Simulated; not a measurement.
# MgBr2, a composed functional: a self-consistent calculation at fixed positions

Program: an electronic-structure code (development build), plane waves with its own PAW datasets. The cell is a known structure type with other elements put in, at an estimated volume. It was generated, and needn't be a real material.

## Input

Lengths are in Å, energies in eV and positions fractional. Keys for the starting density, mixing and convergence are left out.

```yaml
crystal:
  lattice:
    - [0.015258, -1.989622, 3.227759]
    - [1.088329, -1.665643, -3.227759]
    - [5.516878, 1.665643, 3.227759]
  atoms:
    - { symbol: Mg, position: [0.0, 0.0, 0.0] }
    - { symbol: Br, position: [0.75, 0.25, 0.75] }
    - { symbol: Br, position: [0.25, 0.75, 0.25] }
kpoints:
  mp_grid: { grid: [6, 6, 3], shift: [0.5, 0.5, 0.5] }
magnetization:
  spin_polarized: false
scf:
  occupations: { method: methfessel_paxton, width: 0.1137 }
  lower_state_search: "off"
hamiltonian:
  pseudopotentials: { kind: paw }
  xc: { exchange: r2scan, correlation: pbesol }
basis:
  ecutwfc: 500
```

## Result

- Free energy: -7531.8892 eV per cell, -2510.6297 eV per atom (its zero depends on the PAW datasets)
- Energy extrapolated to zero smearing: -7531.8892 eV per cell
- Valence electrons: 24
- k-points at the start of the run: 33
- Spin: not polarised

Electrons near each atom are the smooth valence density's integral over a sphere (radii in Å: Mg 1.40, Br 1.40). The spheres may overlap, only waves up to 11 Å⁻¹ are summed, and the values aren't ionic charges.

| Atom | Electrons |
|---|---|
| Mg 1 | 8.84 |
| Br 2 | 6.19 |
| Br 3 | 6.19 |

Long-wave Fourier components of the smooth valence density, as the integral over the cell of the density times exp(-iG·r), in electrons:

| h k l | d, Å | Re | Im |
|---|---|---|---|
| 0 0 1 | 6.230 | 8.81 | 0.00 |
| 0 1 0 | 3.248 | 7.22 | 0.00 |
| 1 0 0 | 3.248 | 7.22 | 0.00 |
| 1 -1 1 | 3.228 | 7.20 | 0.00 |
| 0 0 2 | 3.115 | 0.97 | 0.00 |
| 0 1 -1 | 3.112 | 0.94 | 0.00 |
| 1 0 1 | 3.112 | 0.94 | 0.00 |
| 1 -1 0 | 3.090 | 1.00 | 0.00 |
| 0 1 1 | 2.694 | 11.3 | 0.00 |
| 1 0 -1 | 2.694 | 11.3 | 0.00 |
| 1 -1 2 | 2.684 | 11.3 | 0.00 |
| 0 1 -2 | 2.474 | 6.33 | 0.00 |
| 1 0 2 | 2.474 | 6.33 | 0.00 |
| 1 -1 -1 | 2.462 | 6.32 | 0.00 |

This state isn't known to be the ground state.
